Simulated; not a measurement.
# Na2Ce2S4, PBE +U: a self-consistent calculation at fixed positions

Program: an electronic-structure code (development build), plane waves with its own PAW datasets. The cell is a known structure type with other elements put in, at an estimated volume. It was generated, and needn't be a real material.

## Input

Lengths are in Å, energies in eV and positions fractional. Keys for the starting density, mixing and convergence are left out.

```yaml
crystal:
  lattice:
    - [0.0, 6.793304, 0.0]
    - [-1.961058, 1.132221, 6.907981]
    - [1.961058, 1.132221, 6.907981]
  atoms:
    - { symbol: Na, position: [0.0, 0.0, 0.0] }
    - { symbol: Na, position: [0.5, 0.5, 0.5] }
    - { symbol: Ce, position: [0.25, 0.25, 0.25], spin: 1.0 }
    - { symbol: Ce, position: [0.75, 0.75, 0.75], spin: -1.0 }
    - { symbol: S, position: [0.38021, 0.85937, 0.85937] }
    - { symbol: S, position: [0.88021, 0.35937, 0.35937] }
    - { symbol: S, position: [0.11979, 0.64063, 0.64063] }
    - { symbol: S, position: [0.61979, 0.14063, 0.14063] }
kpoints:
  mp_grid: { grid: [3, 5, 5], shift: [0.5, 0.5, 0.5] }
magnetization:
  spin_polarized: true
scf:
  occupations: { method: fermi_dirac }
hamiltonian:
  pseudopotentials: { kind: paw }
  xc: pbe
  hubbard:
    projectors: all-electron-ortho-atomic
    sites: [{ species: Ce, l: f, u: 5.21, j: 0.62 }]
    double_counting: amf
basis:
  ecutwfc: 420
```

## Result

- Free energy: -19749.0904 eV per cell, -2468.6363 eV per atom (its zero depends on the PAW datasets)
- Energy extrapolated to zero smearing: -19749.0904 eV per cell
- Valence electrons: 66
- k-points at the start of the run: 38 (the crystal's symmetry wasn't imposed)
- Spin: collinear
- Total spin moment of the cell: about 0.0 μB

Electrons near each atom are the smooth valence density's integral over a sphere (radii in Å: Na 1.40, Ce 1.40, S 1.32). The spheres may overlap, only waves up to 11 Å⁻¹ are summed, and the values aren't ionic charges. The spin moments are the program's own, from other spheres that don't overlap.

| Atom | Electrons | Spin moment, μB |
|---|---|---|
| Na 1 | 8.22 | 0.00 |
| Na 2 | 8.22 | 0.00 |
| Ce 3 | 9.49 | 0.94 |
| Ce 4 | 9.49 | -0.94 |
| S 5 | 5.47 | 0.00 |
| S 6 | 5.47 | 0.00 |
| S 7 | 5.47 | 0.00 |
| S 8 | 5.47 | 0.00 |

Long-wave Fourier components of the smooth valence density, as its integral over the cell times exp(-iG·r), in electrons:

| h k l | d, Å | Re | Im |
|---|---|---|---|
| 0 1 1 | 6.908 | -7.06 | 0.00 |
| 0 2 2 | 3.454 | 13.1 | 0.00 |
| 1 0 1 | 3.352 | 3.79 | 0.00 |
| 1 1 0 | 3.352 | 3.79 | 0.00 |
| 2 0 0 | 3.352 | 3.79 | 0.00 |
| 2 1 1 | 3.228 | 12.1 | 0.00 |
| 1 0 -1 | 3.228 | 12.1 | 0.00 |
| 1 -1 0 | 3.228 | 12.1 | 0.00 |
| 1 1 2 | 2.841 | 30.9 | 0.00 |
| 1 2 1 | 2.841 | 30.9 | 0.00 |
| 2 -1 -1 | 2.841 | 30.9 | 0.00 |
| 2 2 2 | 2.627 | 8.02 | 0.00 |
| 1 -1 -2 | 2.627 | 8.02 | 0.00 |
| 1 -2 -1 | 2.627 | 8.02 | 0.00 |

This state isn't known to be the ground state. An open f shell has many self-consistent states, and a run often ends in a higher one.
